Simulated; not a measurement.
# K2NaF6Cl, PBEsol: a self-consistent calculation at fixed positions

Program: an electronic-structure code (development build), plane waves with its own PAW datasets. The cell is a known structure type with other elements put in, then strained and with its atoms displaced. It was generated, and needn't be a real material.

## Input

Lengths are in Å, energies in eV and positions fractional. Keys for the starting density, mixing and convergence are left out.

```yaml
crystal:
  lattice:
    - [-0.074193, 4.264178, 4.306805]
    - [4.136958, -0.040847, 4.273459]
    - [4.086946, 4.18082, 0.009165]
  atoms:
    - { symbol: K, position: [0.267373, 0.226579, 0.222938] }
    - { symbol: K, position: [0.71846, 0.830764, 0.723296] }
    - { symbol: Na, position: [0.491419, 0.504429, 0.475964] }
    - { symbol: F, position: [0.744711, 0.166981, 0.249358] }
    - { symbol: F, position: [0.248749, 0.753436, 0.255866] }
    - { symbol: F, position: [0.212881, 0.765192, 0.775065] }
    - { symbol: F, position: [0.773884, 0.172585, 0.816486] }
    - { symbol: F, position: [0.30458, 0.190794, 0.72556] }
    - { symbol: F, position: [0.730903, 0.73548, 0.307603] }
    - { symbol: Cl, position: [0.010549, 0.95249, 0.052312] }
kpoints:
  mp_grid: { grid: [4, 4, 4], shift: [0.0, 0.5, 0.5] }
magnetization:
  spin_polarized: false
scf:
  occupations: { method: fermi_dirac, width: 0.0468 }
  lower_state_search: "off"
hamiltonian:
  pseudopotentials: { kind: paw }
  xc: pbesol
basis:
  ecutwfc: 420
```

## Result

- Free energy: -10371.3566 eV per cell, -1037.1357 eV per atom (its zero depends on the PAW datasets)
- Energy extrapolated to zero smearing: -10371.3530 eV per cell
- Valence electrons: 76
- k-points at the start of the run: 32
- Spin: not polarised

Electrons near each atom are the smooth valence density's integral over a sphere (radii in Å: K 1.40, Na 1.40, F 0.96, Cl 1.28). The spheres may overlap, only waves up to 11 Å⁻¹ are summed, and the values aren't ionic charges.

| Atom | Electrons |
|---|---|
| K 1 | 7.81 |
| K 2 | 7.90 |
| Na 3 | 8.74 |
| F 4 | 6.69 |
| F 5 | 6.66 |
| F 6 | 6.62 |
| F 7 | 6.60 |
| F 8 | 6.69 |
| F 9 | 6.69 |
| Cl 10 | 6.37 |

Long-wave Fourier components of the smooth valence density, as its integral over the cell times exp(-iG·r), in electrons:

| h k l | d, Å | Re | Im |
|---|---|---|---|
| 1 0 0 | 4.952 | -5.55 | -0.47 |
| 0 1 0 | 4.901 | 10.2 | 2.93 |
| 1 1 1 | 4.835 | 0.86 | -0.84 |
| 0 0 1 | 4.822 | -2.86 | -2.84 |
| 1 1 0 | 4.285 | 10.1 | 7.54 |
| 1 0 1 | 4.241 | 12.5 | -1.42 |
| 0 1 1 | 4.148 | 12.5 | 0.93 |
| 2 1 1 | 3.030 | 7.81 | 8.53 |
| 1 -1 0 | 3.010 | 8.40 | 1.76 |
| 0 1 -1 | 3.000 | 8.97 | -7.68 |
| 1 0 -1 | 2.989 | 10.1 | -1.58 |
| 1 2 1 | 2.972 | 10.4 | -4.72 |
| 1 1 2 | 2.922 | 8.66 | 3.06 |
| 2 1 0 | 2.592 | -2.65 | -0.68 |

This state isn't known to be the ground state.
